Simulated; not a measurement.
# Lu2Cr2O8, LDA: a self-consistent calculation at fixed positions

Program: an electronic-structure code (development build), plane waves with its own PAW datasets. The cell matches entry 1008142 of the Crystallography Open Database, at 1.016 times its volume per atom.

## Input

Lengths are in Å, energies in eV and positions fractional. Keys for the starting density, mixing and convergence are left out.

```yaml
crystal:
  lattice:
    - [-3.53271024, 3.53271024, 3.11694941]
    - [3.53271024, -3.53271024, 3.11694941]
    - [3.53271024, 3.53271024, -3.11694941]
  symmetry: { detect: false, time_reversal: true }
  atoms:
    - { symbol: Lu, position: [0.0, 0.0, 0.0] }
    - { symbol: Lu, position: [0.75, 0.25, 0.5] }
    - { symbol: Cr, position: [0.5, 0.5, 0.0], spin: 3.0 }
    - { symbol: Cr, position: [0.25, 0.75, 0.5], spin: -3.0 }
    - { symbol: O, position: [0.514, 0.332, 0.182] }
    - { symbol: O, position: [0.082, 0.4, 0.318] }
    - { symbol: O, position: [0.15, 0.332, 0.818] }
    - { symbol: O, position: [0.082, 0.764, 0.682] }
    - { symbol: O, position: [0.236, 0.918, 0.318] }
    - { symbol: O, position: [0.668, 0.486, 0.818] }
    - { symbol: O, position: [0.6, 0.918, 0.682] }
    - { symbol: O, position: [0.668, 0.85, 0.182] }
kpoints:
  mp_grid: { grid: [4, 4, 4], shift: [0.5, 0.5, 0.5] }
magnetization:
  spin_polarized: true
scf:
  occupations: { method: fermi_dirac, width: 0.0382 }
  lower_state_search: standard
hamiltonian:
  pseudopotentials: { kind: paw }
  xc: lda
basis:
  ecutwfc: 420
```

## Result

- Free energy: -40084.8680 eV per cell, -3340.4057 eV per atom (its zero depends on the PAW datasets)
- Energy extrapolated to zero smearing: -40084.8523 eV per cell
- Valence electrons: 126
- k-points at the start of the run: 32
- Spin: collinear
- Total spin moment of the cell: about -1.9 μB

Electrons near each atom are the smooth valence density's integral over a sphere (radii in Å: Lu 1.40, Cr 1.40, O 0.95). The spheres may overlap, only waves up to 11 Å⁻¹ are summed, and the values aren't ionic charges. The spin moments are the program's own, from other spheres that don't overlap.

| Atom | Electrons | Spin moment, μB |
|---|---|---|
| Lu 1 | 22.88 | -0.01 |
| Lu 2 | 22.88 | -0.01 |
| Cr 3 | 16.74 | -0.64 |
| Cr 4 | 16.74 | -0.64 |
| O 5 | 5.73 | -0.01 |
| O 6 | 5.73 | -0.01 |
| O 7 | 5.73 | -0.01 |
| O 8 | 5.73 | -0.01 |
| O 9 | 5.73 | -0.01 |
| O 10 | 5.73 | -0.01 |
| O 11 | 5.73 | -0.01 |
| O 12 | 5.73 | -0.01 |

Long-wave Fourier components of the smooth valence density, as its integral over the cell times exp(-iG·r), in electrons:

| h k l | d, Å | Re | Im |
|---|---|---|---|
| 0 1 0 | 4.675 | 7.33 | -7.33 |
| 0 1 -1 | 4.675 | 7.33 | 7.33 |
| 1 0 0 | 4.675 | 7.33 | 7.33 |
| 1 0 -1 | 4.675 | 7.33 | -7.33 |
| 1 -1 1 | 3.533 | 64.1 | 0.00 |
| 1 -1 -1 | 3.533 | 64.1 | 0.00 |
| 0 1 1 | 2.818 | 0.78 | 0.78 |
| 0 1 -2 | 2.818 | 0.78 | -0.78 |
| 1 0 1 | 2.818 | 0.78 | -0.78 |
| 1 0 -2 | 2.818 | 0.78 | 0.78 |
| 1 -2 0 | 2.818 | 0.78 | -0.78 |
| 1 -2 1 | 2.818 | 0.78 | 0.78 |
| 2 -1 0 | 2.818 | 0.78 | -0.78 |
| 2 -1 -1 | 2.818 | 0.78 | 0.78 |

This state isn't known to be the ground state.
